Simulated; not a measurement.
# Rh2Ga6, a composed functional: a self-consistent calculation at fixed positions

Program: an electronic-structure code (development build), plane waves with its own PAW datasets. The cell matches entry 3000399 of the Crystallography Open Database, at 1.041 times its volume per atom.

## Input

Lengths are in Å, energies in eV and positions fractional. Keys for the starting density, mixing and convergence are left out.

```yaml
crystal:
  lattice:
    - [3.254523, 0.0, 0.0]
    - [1.627262, -4.644556, 0.0]
    - [0.0, 0.0, -8.571143]
  atoms:
    - { symbol: Rh, position: [0.2357, 0.5286, 0.636] }
    - { symbol: Rh, position: [0.7643, 0.4714, 0.136] }
    - { symbol: Ga, position: [0.636, 0.728, 0.419] }
    - { symbol: Ga, position: [0.364, 0.272, 0.919] }
    - { symbol: Ga, position: [0.9507, 0.0986, 0.642] }
    - { symbol: Ga, position: [0.0493, 0.9014, 0.142] }
    - { symbol: Ga, position: [0.6329, 0.7342, 0.841] }
    - { symbol: Ga, position: [0.3671, 0.2658, 0.341] }
kpoints:
  mp_grid: { grid: [4, 3, 1], shift: [0, 0, 0] }
magnetization:
  spin_polarized: false
scf:
  occupations: { method: fermi_dirac, width: 0.0159 }
hamiltonian:
  pseudopotentials: { kind: paw }
  xc: { preset: r2scan0, exx: 0.249 }
basis:
  ecutwfc: 500
```

## Result

The hybrid ran on the mesh above. Its free energy and density were then corrected to a 6×4×2 mesh, by adding the change that an r2SCAN run showed between the two meshes.

- Free energy: -35566.2715 eV per cell, -4445.7839 eV per atom (its zero depends on the PAW datasets)
- Valence electrons: 112
- k-points at the start of the run: 7
- Spin: not polarised

Electrons near each atom are the smooth valence density's integral over a sphere (radii in Å: Rh 1.40, Ga 1.40). The spheres may overlap, only waves up to 11 Å⁻¹ are summed, and the values aren't ionic charges.

| Atom | Electrons |
|---|---|
| Rh 1 | 16.53 |
| Rh 2 | 16.53 |
| Ga 3 | 12.09 |
| Ga 4 | 12.09 |
| Ga 5 | 11.97 |
| Ga 6 | 11.97 |
| Ga 7 | 12.10 |
| Ga 8 | 12.10 |

Long-wave Fourier components of the smooth valence density, as the integral over the cell of the density times exp(-iG·r), in electrons:

| h k l | d, Å | Re | Im |
|---|---|---|---|
| 0 1 0 | 4.645 | -14.9 | 0.00 |
| 0 0 2 | 4.286 | -5.86 | -10.0 |
| 0 1 1 | 4.084 | -1.56 | -2.33 |
| 0 1 -1 | 4.084 | 1.56 | -2.33 |
| 0 1 2 | 3.150 | -0.73 | 3.25 |
| 0 1 -2 | 3.150 | -0.73 | -3.25 |
| 1 0 0 | 3.071 | -5.05 | 0.00 |
| 1 1 0 | 3.071 | -5.05 | 0.00 |
| 1 0 1 | 2.891 | 6.93 | 5.67 |
| 1 0 -1 | 2.891 | -6.93 | 5.67 |
| 1 1 1 | 2.891 | -6.93 | -5.66 |
| 1 1 -1 | 2.891 | 6.93 | -5.66 |
| 1 0 2 | 2.497 | -4.60 | -35.8 |
| 1 0 -2 | 2.497 | -4.60 | 35.8 |

This state isn't known to be the ground state.
